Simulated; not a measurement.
# V2In2, r2SCAN: a self-consistent calculation at fixed positions

Program: an electronic-structure code (development build), plane waves with its own PAW datasets. The cell is a known structure type with other elements put in, then strained and with its atoms displaced. It was generated, and needn't be a real material.

## Input

Lengths are in Å, energies in eV and positions fractional. Keys for the starting density, mixing and convergence are left out.

```yaml
crystal:
  lattice:
    - [1.960783, 3.419664, 0.033679]
    - [-1.901147, 3.385234, -0.016616]
    - [0.071146, 0.013935, 5.559214]
  atoms:
    - { symbol: V, position: [0.011005, 0.016819, 0.009013] }
    - { symbol: V, position: [0.974769, 0.014619, 0.516711] }
    - { symbol: In, position: [0.345534, 0.343231, 0.257414] }
    - { symbol: In, position: [0.656355, 0.658823, 0.724019] }
kpoints:
  mp_grid: { grid: [5, 5, 3], shift: [0.0, 0.5, 0.0] }
magnetization:
  spin_polarized: false
scf:
  occupations: { method: cold, width: 0.0269 }
  lower_state_search: "off"
hamiltonian:
  pseudopotentials: { kind: paw }
  xc: r2scan
basis:
  ecutwfc: 500
```

## Result

- Free energy: -17053.8014 eV per cell, -4263.4504 eV per atom (its zero depends on the PAW datasets)
- Energy extrapolated to zero smearing: -17053.8016 eV per cell
- Valence electrons: 52
- k-points at the start of the run: 38
- Spin: not polarised

Electrons near each atom are the smooth valence density's integral over a sphere (radii in Å: V 1.40, In 1.40). The spheres may overlap, only waves up to 11 Å⁻¹ are summed, and the values aren't ionic charges.

| Atom | Electrons |
|---|---|
| V 1 | 12.15 |
| V 2 | 12.38 |
| In 3 | 11.87 |
| In 4 | 11.94 |

Long-wave Fourier components of the smooth valence density, as its integral over the cell times exp(-iG·r), in electrons:

| h k l | d, Å | Re | Im |
|---|---|---|---|
| 0 0 1 | 5.558 | -2.24 | 0.41 |
| 1 1 0 | 3.402 | 11.5 | -0.90 |
| 1 0 0 | 3.383 | 8.60 | 0.87 |
| 0 1 0 | 3.333 | 8.79 | -1.73 |
| 1 0 1 | 2.922 | -11.4 | -2.05 |
| 1 1 1 | 2.908 | 13.9 | -0.88 |
| 1 1 -1 | 2.896 | -12.8 | -1.42 |
| 0 1 -1 | 2.884 | 12.9 | -1.34 |
| 1 0 -1 | 2.858 | 13.0 | -3.02 |
| 0 1 1 | 2.833 | -11.0 | -0.31 |
| 0 0 2 | 2.779 | 1.45 | -4.11 |
| 1 0 2 | 2.174 | 19.8 | -0.61 |
| 1 1 2 | 2.157 | 13.8 | -2.38 |
| 0 1 -2 | 2.155 | 15.9 | 0.31 |

This state isn't known to be the ground state.
